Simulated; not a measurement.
# YBaFe2O5, r2SCAN: a self-consistent calculation at fixed positions

Program: an electronic-structure code (development build), plane waves with its own PAW datasets. The cell is a slab in vacuum. It was generated, and needn't be a real material.

## Input

Lengths are in Å, energies in eV and positions fractional. Keys for the starting density, mixing and convergence are left out.

```yaml
crystal:
  lattice:
    - [7.567091, 0.0, 0.0]
    - [-0.002104, -3.914789, 0.0]
    - [0.0, 0.0, 16.777485]
  atoms:
    - { symbol: "Y", position: [0.504261, 0.998656, 0.062324], spin: 0.0 }
    - { symbol: Ba, position: [0.000805, 0.016058, 0.057419], spin: 0.0 }
    - { symbol: Fe, position: [0.263348, 0.499896, 0.177815], spin: 4.0 }
    - { symbol: Fe, position: [0.734723, 0.50058, 0.173822], spin: -4.0 }
    - { symbol: O, position: [0.995393, 0.505122, 0.176004], spin: 0.0 }
    - { symbol: O, position: [0.310006, 0.999923, 0.176448], spin: 0.0 }
    - { symbol: O, position: [0.680358, 0.988655, 0.177022], spin: 0.0 }
    - { symbol: O, position: [0.317657, 0.494225, 0.061002], spin: 0.0 }
    - { symbol: O, position: [0.690087, 0.497119, 0.056996], spin: 0.0 }
kpoints:
  mp_grid: { grid: [3, 5, 1], shift: [0.5, 0.0, 0.0] }
magnetization:
  spin_polarized: true
scf:
  occupations: { method: fermi_dirac }
hamiltonian:
  pseudopotentials: { kind: paw }
  xc: r2scan
basis:
  ecutwfc: 500
```

## Result

- Free energy: -21643.7247 eV per cell, -2404.8583 eV per atom (its zero depends on the PAW datasets)
- Energy extrapolated to zero smearing: -21643.6477 eV per cell
- Valence electrons: 83
- k-points at the start of the run: 8
- Spin: collinear
- Total spin moment of the cell: about -0.1 μB

Electrons near each atom are the smooth valence density's integral over a sphere (radii in Å: Y 1.40, Ba 1.40, Fe 1.40, O 0.95). The spheres may overlap, only waves up to 11 Å⁻¹ are summed, and the values aren't ionic charges. The spin moments are the program's own, from other spheres that don't overlap.

| Atom | Electrons | Spin moment, μB |
|---|---|---|
| Y 1 | 8.80 | 0.00 |
| Ba 2 | 7.32 | 0.00 |
| Fe 3 | 15.50 | 3.50 |
| Fe 4 | 15.57 | -3.49 |
| O 5 | 5.63 | -0.04 |
| O 6 | 5.66 | 0.20 |
| O 7 | 5.66 | -0.20 |
| O 8 | 5.65 | 0.11 |
| O 9 | 5.66 | -0.12 |

Long-wave Fourier components of the smooth valence density, as the integral over the cell of the density times exp(-iG·r), in electrons:

| h k l | d, Å | Re | Im |
|---|---|---|---|
| 0 0 1 | 16.777 | 52.0 | -56.1 |
| 0 0 2 | 8.389 | -6.88 | -58.8 |
| 1 0 0 | 7.567 | -7.30 | 0.33 |
| 1 0 1 | 6.898 | -6.19 | 4.22 |
| 1 0 -1 | 6.898 | -5.87 | -2.93 |
| 1 0 2 | 5.619 | -2.85 | 6.26 |
| 1 0 -2 | 5.619 | -3.65 | -4.42 |
| 0 0 3 | 5.593 | -33.0 | -16.3 |
| 1 0 3 | 4.497 | 0.19 | 5.53 |
| 1 0 -3 | 4.497 | -1.82 | -4.96 |
| 0 0 4 | 4.194 | -10.2 | 16.8 |
| 0 1 0 | 3.915 | -18.9 | -0.15 |
| 0 1 1 | 3.812 | -8.04 | 16.6 |
| 0 1 -1 | 3.812 | -8.57 | -17.5 |

This state isn't known to be the ground state.
